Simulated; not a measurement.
# ZrS, PBEsol: a self-consistent calculation at fixed positions

Program: an electronic-structure code (development build), plane waves with its own PAW datasets. The cell matches entry 9008781 of the Crystallography Open Database, at 1.019 times its volume per atom.

## Input

Lengths are in Å, energies in eV and positions fractional. Keys for the starting density, mixing and convergence are left out.

```yaml
crystal:
  lattice:
    - [0.0, 2.641239, 2.641239]
    - [2.641239, 0.0, 2.641239]
    - [2.641239, 2.641239, 0.0]
  atoms:
    - { symbol: Zr, position: [0.0, 0.0, 0.0] }
    - { symbol: S, position: [0.5, 0.5, 0.5] }
kpoints:
  mp_grid: { grid: [6, 6, 6], shift: [0.0, 0.0, 0.0] }
magnetization:
  spin_polarized: false
scf:
  occupations: { method: fermi_dirac }
  lower_state_search: "off"
hamiltonian:
  pseudopotentials: { kind: paw }
  xc: pbesol
basis:
  ecutwfc: 420
```

## Result

- Free energy: -5016.5252 eV per cell, -2508.2626 eV per atom (its zero depends on the PAW datasets)
- Energy extrapolated to zero smearing: -5016.4981 eV per cell
- Valence electrons: 18
- k-points at the start of the run: 16
- Spin: not polarised

Electrons near each atom are the smooth valence density's integral over a sphere (radii in Å: Zr 1.40, S 1.32). The spheres may overlap, only waves up to 11 Å⁻¹ are summed, and the values aren't ionic charges.

| Atom | Electrons |
|---|---|
| Zr 1 | 10.09 |
| S 2 | 5.59 |

Long-wave Fourier components of the smooth valence density, as its integral over the cell times exp(-iG·r), in electrons:

| h k l | d, Å | Re | Im |
|---|---|---|---|
| 0 0 1 | 3.050 | 3.33 | 0.00 |
| 0 1 0 | 3.050 | 3.33 | 0.00 |
| 1 0 0 | 3.050 | 3.33 | 0.00 |
| 1 1 1 | 3.050 | 3.33 | 0.00 |
| 0 1 1 | 2.641 | 7.02 | 0.00 |
| 1 0 1 | 2.641 | 7.02 | 0.00 |
| 1 1 0 | 2.641 | 7.02 | 0.00 |
| 0 1 -1 | 1.868 | 3.28 | 0.00 |
| 1 0 -1 | 1.868 | 3.28 | 0.00 |
| 1 1 2 | 1.868 | 3.28 | 0.00 |
| 1 2 1 | 1.868 | 3.28 | 0.00 |
| 1 -1 0 | 1.868 | 3.28 | 0.00 |
| 2 1 1 | 1.868 | 3.28 | 0.00 |
| 0 1 2 | 1.593 | 1.69 | 0.00 |

This state isn't known to be the ground state.
